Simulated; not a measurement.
# GaF, B3LYP: a self-consistent calculation at fixed positions

Program: an electronic-structure code (development build), plane waves with its own PAW datasets. The cell is a known structure type with other elements put in, at an estimated volume. It was generated, and needn't be a real material.

## Input

Lengths are in Å, energies in eV and positions fractional. Keys for the starting density, mixing and convergence are left out.

```yaml
crystal:
  lattice:
    - [0.0, 2.543198, 2.543198]
    - [2.543198, 0.0, 2.543198]
    - [2.543198, 2.543198, 0.0]
  atoms:
    - { symbol: Ga, position: [0.0, 0.0, 0.0] }
    - { symbol: F, position: [0.25, 0.25, 0.25] }
kpoints:
  mp_grid: { grid: [4, 4, 4], shift: [0, 0, 0] }
magnetization:
  spin_polarized: false
scf:
  occupations: { method: methfessel_paxton, width: 0.0736 }
hamiltonian:
  pseudopotentials: { kind: paw }
  xc: b3lyp
basis:
  ecutwfc: 420
```

## Result

The hybrid ran on the mesh above. Its free energy and density were then corrected to a 6×6×6 mesh, by adding the change that a BLYP run showed between the two meshes.

- Free energy: -4602.0946 eV per cell, -2301.0473 eV per atom (its zero depends on the PAW datasets)
- Valence electrons: 20
- k-points at the start of the run: 8
- Spin: not polarised

Electrons near each atom are the smooth valence density's integral over a sphere (radii in Å: Ga 1.40, F 0.96). The spheres may overlap, only waves up to 11 Å⁻¹ are summed, and the values aren't ionic charges.

| Atom | Electrons |
|---|---|
| Ga 1 | 11.77 |
| F 2 | 6.76 |

Long-wave Fourier components of the smooth valence density, as its integral over the cell times exp(-iG·r), in electrons:

| h k l | d, Å | Re | Im |
|---|---|---|---|
| 0 0 1 | 2.937 | 8.99 | -5.45 |
| 0 1 0 | 2.937 | 8.99 | -5.45 |
| 1 0 0 | 2.937 | 8.99 | -5.45 |
| 1 1 1 | 2.937 | 8.99 | 5.45 |
| 0 1 1 | 2.543 | 3.31 | 0.00 |
| 1 0 1 | 2.543 | 3.31 | 0.00 |
| 1 1 0 | 2.543 | 3.31 | 0.00 |
| 0 1 -1 | 1.798 | 9.94 | 0.00 |
| 1 0 -1 | 1.798 | 9.94 | 0.00 |
| 1 1 2 | 1.798 | 9.94 | 0.00 |
| 1 -1 0 | 1.798 | 9.94 | 0.00 |
| 1 2 1 | 1.798 | 9.94 | 0.00 |
| 2 1 1 | 1.798 | 9.94 | 0.00 |
| 0 1 2 | 1.534 | 5.52 | 2.77 |

This state isn't known to be the ground state.
